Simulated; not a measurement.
# PbS, r2SCAN: a self-consistent calculation at fixed positions

Program: an electronic-structure code (development build), plane waves with its own PAW datasets. The cell matches entry 9013401 of the Crystallography Open Database, at 1.049 times its volume per atom.

## Input

Lengths are in Å, energies in eV and positions fractional. Keys for the starting density, mixing and convergence are left out.

```yaml
crystal:
  lattice:
    - [0.0, 3.0066064, 3.0066064]
    - [3.0066064, 0.0, 3.0066064]
    - [3.0066064, 3.0066064, 0.0]
  atoms:
    - { symbol: Pb, position: [0.0, 0.0, 0.0] }
    - { symbol: S, position: [0.5, 0.5, 0.5] }
kpoints:
  mp_grid: { grid: [5, 5, 5], shift: [0.0, 0.0, 0.0] }
magnetization:
  spin_polarized: false
scf:
  occupations: { method: fermi_dirac }
  lower_state_search: "off"
hamiltonian:
  pseudopotentials: { kind: paw }
  xc: r2scan
basis:
  ecutwfc: 500
```

## Result

- Free energy: -12828.0064 eV per cell, -6414.0032 eV per atom (its zero depends on the PAW datasets)
- Energy extrapolated to zero smearing: -12828.0064 eV per cell
- Valence electrons: 20
- k-points at the start of the run: 10
- Spin: not polarised

Electrons near each atom are the smooth valence density's integral over a sphere (radii in Å: Pb 1.40, S 1.32). The spheres may overlap, only waves up to 11 Å⁻¹ are summed, and the values aren't ionic charges.

| Atom | Electrons |
|---|---|
| Pb 1 | 11.82 |
| S 2 | 5.24 |

Long-wave Fourier components of the smooth valence density, as its integral over the cell times exp(-iG·r), in electrons:

| h k l | d, Å | Re | Im |
|---|---|---|---|
| 0 0 1 | 3.472 | 5.19 | 0.00 |
| 0 1 0 | 3.472 | 5.19 | 0.00 |
| 1 0 0 | 3.472 | 5.19 | 0.00 |
| 1 1 1 | 3.472 | 5.19 | 0.00 |
| 0 1 1 | 3.007 | 10.1 | 0.00 |
| 1 0 1 | 3.007 | 10.1 | 0.00 |
| 1 1 0 | 3.007 | 10.1 | 0.00 |
| 0 1 -1 | 2.126 | 5.78 | 0.00 |
| 1 0 -1 | 2.126 | 5.78 | 0.00 |
| 1 1 2 | 2.126 | 5.78 | 0.00 |
| 1 2 1 | 2.126 | 5.78 | 0.00 |
| 1 -1 0 | 2.126 | 5.78 | 0.00 |
| 2 1 1 | 2.126 | 5.78 | 0.00 |
| 0 1 2 | 1.813 | 3.20 | 0.00 |

This state isn't known to be the ground state.
